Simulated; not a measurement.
# S4Nb2Na2, PBE +U with spin-orbit coupling: a self-consistent calculation at fixed positions

Program: an electronic-structure code (development build), plane waves with its own PAW datasets. The cell is a known structure type with other elements put in, at an estimated volume. It was generated, and needn't be a real material.

## Input

Lengths are in Å, energies in eV and positions fractional. Keys for the starting density, mixing and convergence are left out.

```yaml
crystal:
  lattice:
    - [1.67939, 2.908785, 0.0]
    - [-1.67939, 2.908785, 0.0]
    - [0.0, 0.0, 14.847817]
  atoms:
    - { symbol: S, position: [0.3333, 0.3334, 0.141] }
    - { symbol: S, position: [0.6666, 0.6667, 0.641] }
    - { symbol: S, position: [0.3333, 0.3334, 0.359] }
    - { symbol: S, position: [0.6667, 0.6667, 0.859] }
    - { symbol: Nb, position: [0.0, 0.0, 0.25], spin: 1, spin_axis: [0.0, 0.0, 1.0] }
    - { symbol: Nb, position: [0.0, 0.0, 0.75], spin: 1, spin_axis: [0.0, 0.0, 1.0] }
    - { symbol: Na, position: [0.0, 0.0, 0.0] }
    - { symbol: Na, position: [0.0, 0.0, 0.5] }
kpoints:
  mp_grid: { grid: [6, 6, 2], shift: [0.0, 0.0, 0.0] }
magnetization:
  noncollinear: true
  spin_orbit: true
scf:
  occupations: { method: fermi_dirac, width: 0.0132 }
hamiltonian:
  pseudopotentials: { kind: paw_fr }
  xc: pbe
  hubbard:
    projectors: all-electron-ortho-atomic
    sites: [{ species: Nb, l: d, u: 1.45, j: 0.61 }]
basis:
  ecutwfc: 420
```

## Result

- Free energy: -15695.5111 eV per cell, -1961.9389 eV per atom (its zero depends on the PAW datasets)
- Energy extrapolated to zero smearing: -15695.5111 eV per cell
- Valence electrons: 68
- k-points at the start of the run: 42
- Spin: spinor wavefunctions, with every site's spin moment under 0.01 μB

Electrons near each atom are the smooth valence density's integral over a sphere (radii in Å: S 1.32, Nb 1.40, Na 1.40). The spheres may overlap, only waves up to 11 Å⁻¹ are summed, and the values aren't ionic charges.

| Atom | Electrons |
|---|---|
| S 1 | 5.49 |
| S 2 | 5.49 |
| S 3 | 5.49 |
| S 4 | 5.49 |
| Nb 5 | 11.38 |
| Nb 6 | 11.38 |
| Na 7 | 8.32 |
| Na 8 | 8.32 |

Eigenvalues of the Hubbard occupation matrices (spin and orbital together):

- Nb 5 4d: 0.35 0.35 0.35 0.35 0.43 0.43 0.45 0.45 0.53 0.53
- Nb 6 4d: 0.35 0.35 0.35 0.35 0.43 0.43 0.45 0.45 0.53 0.53

Long-wave Fourier components of the smooth valence density, as its integral over the cell times exp(-iG·r), in electrons:

| h k l | d, Å | Re | Im |
|---|---|---|---|
| 0 0 2 | 7.424 | -10.5 | 0.00 |
| 0 0 4 | 3.712 | 17.6 | 0.00 |
| 0 1 0 | 2.909 | 21.2 | 0.00 |
| 1 0 0 | 2.909 | 21.2 | 0.00 |
| 1 1 0 | 2.909 | 21.2 | 0.00 |
| 0 1 1 | 2.854 | -6.44 | 0.00 |
| 0 1 -1 | 2.854 | 6.44 | 0.00 |
| 1 0 1 | 2.854 | -6.44 | 0.00 |
| 1 0 -1 | 2.854 | 6.44 | 0.00 |
| 1 1 1 | 2.854 | 6.44 | 0.00 |
| 1 1 -1 | 2.854 | -6.44 | 0.00 |
| 0 1 2 | 2.708 | 1.70 | 0.00 |
| 0 1 -2 | 2.708 | 1.70 | 0.00 |
| 1 0 2 | 2.708 | 1.69 | 0.00 |

This state isn't known to be the ground state.
